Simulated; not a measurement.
# TbAl2Ge2, r2SCAN: a self-consistent calculation at fixed positions

Program: an electronic-structure code (development build), plane waves with its own PAW datasets. The cell is a known structure type with other elements put in, then strained and with its atoms displaced. It was generated, and needn't be a real material.

## Input

Lengths are in Å, energies in eV and positions fractional. Keys for the starting density, mixing and convergence are left out.

```yaml
crystal:
  lattice:
    - [2.020666, 3.546555, -0.036725]
    - [-2.08341, 3.58278, -0.021864]
    - [-0.023428, -0.053326, 6.526039]
  atoms:
    - { symbol: Tb, position: [0.945935, 0.046714, 0.988145] }
    - { symbol: Al, position: [0.36701, 0.341167, 0.631618] }
    - { symbol: Al, position: [0.684983, 0.715169, 0.387518] }
    - { symbol: Ge, position: [0.316645, 0.353037, 0.260683] }
    - { symbol: Ge, position: [0.6393, 0.717425, 0.748453] }
kpoints:
  mp_grid: { grid: [5, 5, 3], shift: [0.0, 0.0, 0.5] }
magnetization:
  spin_polarized: false
scf:
  occupations: { method: fermi_dirac, width: 0.1125 }
  lower_state_search: standard
hamiltonian:
  pseudopotentials: { kind: paw }
  xc: r2scan
basis:
  ecutwfc: 500
```

## Result

- Free energy: -19639.8230 eV per cell, -3927.9646 eV per atom (its zero depends on the PAW datasets)
- Energy extrapolated to zero smearing: -19639.7301 eV per cell
- Valence electrons: 53
- k-points at the start of the run: 38
- Spin: not polarised

Electrons near each atom are the smooth valence density's integral over a sphere (radii in Å: Tb 1.40, Al 1.40, Ge 1.40). The spheres may overlap, only waves up to 11 Å⁻¹ are summed, and the values aren't ionic charges.

| Atom | Electrons |
|---|---|
| Tb 1 | 16.90 |
| Al 2 | 2.35 |
| Al 3 | 2.34 |
| Ge 4 | 13.40 |
| Ge 5 | 13.51 |

Long-wave Fourier components of the smooth valence density, as the integral over the cell of the density times exp(-iG·r), in electrons:

| h k l | d, Å | Re | Im |
|---|---|---|---|
| 0 0 1 | 6.525 | 12.6 | 1.45 |
| 0 1 0 | 3.584 | 3.21 | -1.73 |
| 1 1 0 | 3.564 | 0.25 | 1.94 |
| 1 0 0 | 3.529 | 0.13 | 2.93 |
| 0 0 2 | 3.263 | -8.14 | 3.03 |
| 1 1 -1 | 3.150 | -3.08 | 0.24 |
| 0 1 -1 | 3.144 | 29.0 | -7.84 |
| 0 1 1 | 3.139 | -4.63 | 1.58 |
| 1 0 -1 | 3.123 | 28.5 | 6.07 |
| 1 1 1 | 3.106 | 28.5 | -0.37 |
| 1 0 1 | 3.086 | -4.46 | 2.74 |
| 1 1 -2 | 2.426 | 19.9 | -1.21 |
| 0 1 -2 | 2.415 | 14.4 | -5.04 |
| 1 0 -2 | 2.413 | 17.2 | 3.24 |

This state isn't known to be the ground state. Spin polarisation was switched off, and a magnetic state may lie much lower.
